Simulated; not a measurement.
# Cs2Gd2V2Se6, PBE: a self-consistent calculation at fixed positions

Program: an electronic-structure code (development build), plane waves with its own PAW datasets. The cell is a known structure type with other elements put in, at an estimated volume. It was generated, and needn't be a real material.

## Input

Lengths are in Å, energies in eV and positions fractional. Keys for the starting density, mixing and convergence are left out.

```yaml
crystal:
  lattice:
    - [4.142194, 0.0, 0.0]
    - [2.071097, -7.832944, 0.0]
    - [0.0, 0.0, -10.939689]
  atoms:
    - { symbol: Cs, position: [0.74062, 0.51876, 0.75] }
    - { symbol: Cs, position: [0.25938, 0.48124, 0.25] }
    - { symbol: Gd, position: [0.0, 0.0, 0.0] }
    - { symbol: Gd, position: [0.0, 0.0, 0.5] }
    - { symbol: V, position: [0.4595, 0.081, 0.75] }
    - { symbol: V, position: [0.5405, 0.919, 0.25] }
    - { symbol: Se, position: [0.38022, 0.23956, 0.93982] }
    - { symbol: Se, position: [0.61978, 0.76044, 0.43982] }
    - { symbol: Se, position: [0.61978, 0.76044, 0.06018] }
    - { symbol: Se, position: [0.38022, 0.23956, 0.56018] }
    - { symbol: Se, position: [0.05448, 0.89104, 0.75] }
    - { symbol: Se, position: [0.94552, 0.10896, 0.25] }
kpoints:
  mp_grid: { grid: [5, 3, 2], shift: [0.0, 0.5, 0.0] }
magnetization:
  spin_polarized: false
scf:
  occupations: { method: fermi_dirac, width: 0.0258 }
  lower_state_search: "off"
hamiltonian:
  pseudopotentials: { kind: paw }
  xc: pbe
basis:
  ecutwfc: 420
```

## Result

- Free energy: -68645.0074 eV per cell, -5720.4173 eV per atom (its zero depends on the PAW datasets)
- Energy extrapolated to zero smearing: -68644.9597 eV per cell
- Valence electrons: 176
- k-points at the start of the run: 16
- Spin: not polarised

Electrons near each atom are the smooth valence density's integral over a sphere (radii in Å: Cs 1.40, Gd 1.40, V 1.40, Se 1.40). The spheres may overlap, only waves up to 11 Å⁻¹ are summed, and the values aren't ionic charges.

| Atom | Electrons |
|---|---|
| Cs 1 | 6.69 |
| Cs 2 | 6.69 |
| Gd 3 | 15.89 |
| Gd 4 | 15.89 |
| V 5 | 12.13 |
| V 6 | 12.13 |
| Se 7 | 15.11 |
| Se 8 | 15.11 |
| Se 9 | 15.11 |
| Se 10 | 15.11 |
| Se 11 | 15.14 |
| Se 12 | 15.14 |

Long-wave Fourier components of the smooth valence density, as its integral over the cell times exp(-iG·r), in electrons:

| h k l | d, Å | Re | Im |
|---|---|---|---|
| 0 1 0 | 7.833 | 66.1 | 0.00 |
| 0 1 1 | 6.369 | 12.8 | 0.00 |
| 0 1 -1 | 6.369 | -12.8 | 0.00 |
| 0 0 2 | 5.470 | 8.11 | 0.00 |
| 0 1 2 | 4.485 | 1.66 | 0.00 |
| 0 1 -2 | 4.485 | 1.66 | 0.00 |
| 1 0 0 | 4.005 | -7.19 | 0.00 |
| 1 1 0 | 4.005 | -7.19 | 0.00 |
| 0 2 0 | 3.917 | -0.54 | 0.00 |
| 1 0 1 | 3.760 | 17.0 | 0.00 |
| 1 0 -1 | 3.760 | -17.0 | 0.00 |
| 1 1 1 | 3.760 | -17.0 | 0.00 |
| 1 1 -1 | 3.760 | 17.0 | 0.00 |
| 0 2 1 | 3.687 | -3.66 | 0.00 |

This state isn't known to be the ground state.
